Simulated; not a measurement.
# LuKS2, a composed functional +U: a self-consistent calculation at fixed positions

Program: an electronic-structure code (development build), plane waves with its own PAW datasets. The cell is strained, with displaced atoms. It was generated, and needn't be a real material.

## Input

Lengths are in Å, energies in eV and positions fractional. Keys for the starting density, mixing and convergence are left out.

```yaml
crystal:
  lattice:
    - [4.076743, 0.013046, 0.001688]
    - [-2.027073, 3.353242, -0.039939]
    - [-2.031489, 1.03006, 6.899878]
  atoms:
    - { symbol: Lu, position: [0.497758, 0.511385, 0.492858] }
    - { symbol: K, position: [0.008385, 0.017494, 0.998002] }
    - { symbol: S, position: [0.232616, 0.764756, 0.69241] }
    - { symbol: S, position: [0.775249, 0.249577, 0.299798] }
kpoints:
  mp_grid: { grid: [5, 5, 3], shift: [0.0, 0.0, 0.0] }
magnetization:
  spin_polarized: false
scf:
  occupations: { method: gaussian, width: 0.1619 }
  lower_state_search: "off"
hamiltonian:
  pseudopotentials: { kind: paw }
  xc: { exchange: { rpbe: 0.2, rpw86: 0.8 }, correlation: lyp }
  hubbard:
    projectors: all-electron-ortho-atomic
    sites: [{ species: Lu, l: f, u_eff: 5.4 }]
basis:
  ecutwfc: 420
```

## Result

- Free energy: -18172.2515 eV per cell, -4543.0629 eV per atom (its zero depends on the PAW datasets)
- Energy extrapolated to zero smearing: -18172.2515 eV per cell
- Valence electrons: 46
- k-points at the start of the run: 38
- Spin: not polarised

Electrons near each atom are the smooth valence density's integral over a sphere (radii in Å: Lu 1.40, K 1.40, S 1.32). The spheres may overlap, only waves up to 11 Å⁻¹ are summed, and the values aren't ionic charges.

| Atom | Electrons |
|---|---|
| Lu 1 | 22.91 |
| K 2 | 7.89 |
| S 3 | 5.49 |
| S 4 | 5.52 |

Eigenvalues of the Hubbard occupation matrices (for one spin):

- Lu 1 4f: 1.00 1.00 1.00 1.00 1.00 1.00 1.00

Long-wave Fourier components of the smooth valence density, as its integral over the cell times exp(-iG·r), in electrons:

| h k l | d, Å | Re | Im |
|---|---|---|---|
| 0 0 1 | 6.912 | -18.5 | -1.00 |
| 0 0 2 | 3.456 | 18.8 | 1.54 |
| 1 0 0 | 3.440 | -11.9 | -0.58 |
| 1 -1 -1 | 3.420 | -11.7 | -0.51 |
| 0 1 0 | 3.328 | -12.3 | 0.67 |
| 1 0 -1 | 3.324 | 17.3 | -0.60 |
| 1 -1 0 | 3.308 | 17.2 | 1.74 |
| 0 1 1 | 3.174 | 17.2 | -0.87 |
| 1 0 1 | 2.883 | 26.2 | 0.79 |
| 1 -1 -2 | 2.869 | 26.1 | -0.05 |
| 0 1 -1 | 2.850 | 26.0 | -2.84 |
| 1 0 -2 | 2.688 | -9.20 | 0.69 |
| 1 -1 1 | 2.681 | -9.19 | -1.68 |
| 0 1 2 | 2.580 | -8.94 | -0.64 |

This state isn't known to be the ground state.
